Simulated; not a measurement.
# F5Cr2RbBr, a composed functional: a self-consistent calculation at fixed positions

Program: an electronic-structure code (development build), plane waves with its own PAW datasets. The cell is a crystal's, with a point defect. It was generated, and needn't be a real material.

## Input

Lengths are in Å, energies in eV and positions fractional. Keys for the starting density, mixing and convergence are left out.

```yaml
crystal:
  lattice:
    - [4.320308, 2.512441, -0.018806]
    - [4.403425, -2.58534, 0.017398]
    - [0.118159, 0.008867, -6.727591]
  atoms:
    - { symbol: F, position: [0.327694, 0.302407, 0.201092] }
    - { symbol: F, position: [0.589295, 0.919736, 0.474967] }
    - { symbol: Cr, position: [0.698656, 0.600916, 0.584748] }
    - { symbol: F, position: [0.681863, 0.656195, 0.817348] }
    - { symbol: F, position: [0.024812, 0.370027, 0.532906] }
    - { symbol: Cr, position: [0.349602, 0.255851, 0.430335] }
    - { symbol: F, position: [0.441456, 0.494769, 0.542269] }
    - { symbol: Rb, position: [0.009928, 0.004815, 0.007527] }
    - { symbol: Br, position: [0.055837, 0.768286, 0.517319] }
kpoints:
  mp_grid: { grid: [4, 4, 3], shift: [0.5, 0.5, 0.0] }
magnetization:
  spin_polarized: false
scf:
  occupations: { method: fermi_dirac }
  lower_state_search: "off"
hamiltonian:
  pseudopotentials: { kind: paw }
  xc:
    exchange: { pbe: { weight: 1.0, kappa: 0.971, mu: 0.151 } }
    correlation: lda
total_charge: -2
basis:
  ecutwfc: 420
```

## Result

- Free energy: -16837.0752 eV per cell, -1870.7861 eV per atom (its zero depends on the PAW datasets)
- Energy extrapolated to zero smearing: -16836.9523 eV per cell
- Valence electrons: 81
- k-points at the start of the run: 24
- Spin: not polarised

Electrons near each atom are the smooth valence density's integral over a sphere (radii in Å: F 0.96, Cr 1.40, Rb 1.40, Br 1.40). The spheres may overlap, only waves up to 11 Å⁻¹ are summed, and the values aren't ionic charges.

| Atom | Electrons |
|---|---|
| F 1 | 6.98 |
| F 2 | 7.26 |
| Cr 3 | 18.99 |
| F 4 | 6.95 |
| F 5 | 7.41 |
| Cr 6 | 18.82 |
| F 7 | 7.24 |
| Rb 8 | 7.54 |
| Br 9 | 7.41 |

Long-wave Fourier components of the smooth valence density, as its integral over the cell times exp(-iG·r), in electrons:

| h k l | d, Å | Re | Im |
|---|---|---|---|
| 0 0 1 | 6.727 | -35.7 | 3.10 |
| 0 1 0 | 4.449 | -13.6 | -2.57 |
| 1 1 0 | 4.360 | -17.3 | -2.01 |
| 1 0 0 | 4.354 | -10.4 | -0.02 |
| 0 1 1 | 3.713 | -1.76 | -6.63 |
| 0 1 -1 | 3.708 | 31.6 | 10.7 |
| 1 1 1 | 3.689 | 32.6 | 3.22 |
| 1 0 1 | 3.682 | -4.78 | 2.62 |
| 1 1 -1 | 3.629 | -0.11 | -5.15 |
| 1 0 -1 | 3.628 | 29.6 | -1.46 |
| 0 0 2 | 3.364 | 26.6 | -4.68 |
| 1 1 2 | 2.687 | -7.10 | -5.83 |
| 0 1 2 | 2.685 | 3.61 | 8.64 |
| 1 0 2 | 2.683 | 5.25 | -4.13 |

This state isn't known to be the ground state.
